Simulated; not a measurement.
# Si4Nb3GeIr4, RPBE: a self-consistent calculation at fixed positions

Program: an electronic-structure code (development build), plane waves with its own PAW datasets. The cell is a crystal's, with a point defect. It was generated, and needn't be a real material.

## Input

Lengths are in Å, energies in eV and positions fractional. Keys for the starting density, mixing and convergence are left out.

```yaml
crystal:
  lattice:
    - [6.678189, -0.077805, 0.042224]
    - [-0.046042, 3.997712, -0.086913]
    - [0.047915, -0.166666, 7.404272]
  atoms:
    - { symbol: Si, position: [0.727408, 0.256149, 0.365806] }
    - { symbol: Si, position: [0.781111, 0.762106, 0.862942] }
    - { symbol: Si, position: [0.235104, 0.271703, 0.141262] }
    - { symbol: Si, position: [0.279231, 0.75854, 0.637886] }
    - { symbol: Nb, position: [0.979696, 0.233456, 0.681958] }
    - { symbol: Nb, position: [0.529355, 0.744065, 0.176342] }
    - { symbol: Ge, position: [0.487509, 0.247132, 0.836757] }
    - { symbol: Nb, position: [0.035747, 0.729483, 0.325659] }
    - { symbol: Ir, position: [0.339516, 0.249963, 0.426938] }
    - { symbol: Ir, position: [0.131914, 0.753842, 0.929309] }
    - { symbol: Ir, position: [0.852589, 0.261722, 0.081609] }
    - { symbol: Ir, position: [0.631615, 0.73309, 0.565609] }
kpoints:
  mp_grid: { grid: [3, 5, 3], shift: [0.0, 0.0, 0.0] }
magnetization:
  spin_polarized: false
scf:
  occupations: { method: cold, width: 0.0963 }
  lower_state_search: "off"
hamiltonian:
  pseudopotentials: { kind: paw }
  xc: rpbe
basis:
  ecutwfc: 420
```

## Result

- Free energy: -68334.0103 eV per cell, -5694.5009 eV per atom (its zero depends on the PAW datasets)
- Energy extrapolated to zero smearing: -68334.0115 eV per cell
- Valence electrons: 137
- k-points at the start of the run: 23
- Spin: not polarised

Electrons near each atom are the smooth valence density's integral over a sphere (radii in Å: Si 1.40, Nb 1.40, Ge 1.40, Ir 1.40). The spheres may overlap, only waves up to 11 Å⁻¹ are summed, and the values aren't ionic charges.

| Atom | Electrons |
|---|---|
| Si 1 | 3.92 |
| Si 2 | 3.79 |
| Si 3 | 3.91 |
| Si 4 | 3.82 |
| Nb 5 | 11.15 |
| Nb 6 | 11.17 |
| Ge 7 | 12.71 |
| Nb 8 | 11.18 |
| Ir 9 | 16.17 |
| Ir 10 | 16.14 |
| Ir 11 | 16.15 |
| Ir 12 | 16.08 |

Long-wave Fourier components of the smooth valence density, as its integral over the cell times exp(-iG·r), in electrons:

| h k l | d, Å | Re | Im |
|---|---|---|---|
| 0 0 1 | 7.399 | 1.12 | -0.57 |
| 1 0 0 | 6.676 | -0.79 | -0.78 |
| 1 0 1 | 4.987 | 12.6 | 0.96 |
| 1 0 -1 | 4.927 | 12.9 | 3.86 |
| 0 1 0 | 3.994 | -2.40 | -2.36 |
| 0 0 2 | 3.699 | 7.57 | 3.23 |
| 0 1 -1 | 3.581 | -4.47 | -4.49 |
| 1 -1 0 | 3.462 | 0.45 | -3.21 |
| 0 1 1 | 3.452 | 5.82 | 0.53 |
| 1 1 0 | 3.394 | 0.40 | 0.69 |
| 2 0 0 | 3.338 | 16.1 | -3.58 |
| 1 0 2 | 3.252 | 24.8 | -2.37 |
| 1 0 -2 | 3.219 | -25.5 | 1.11 |
| 1 -1 1 | 3.191 | -21.7 | -2.45 |

This state isn't known to be the ground state.
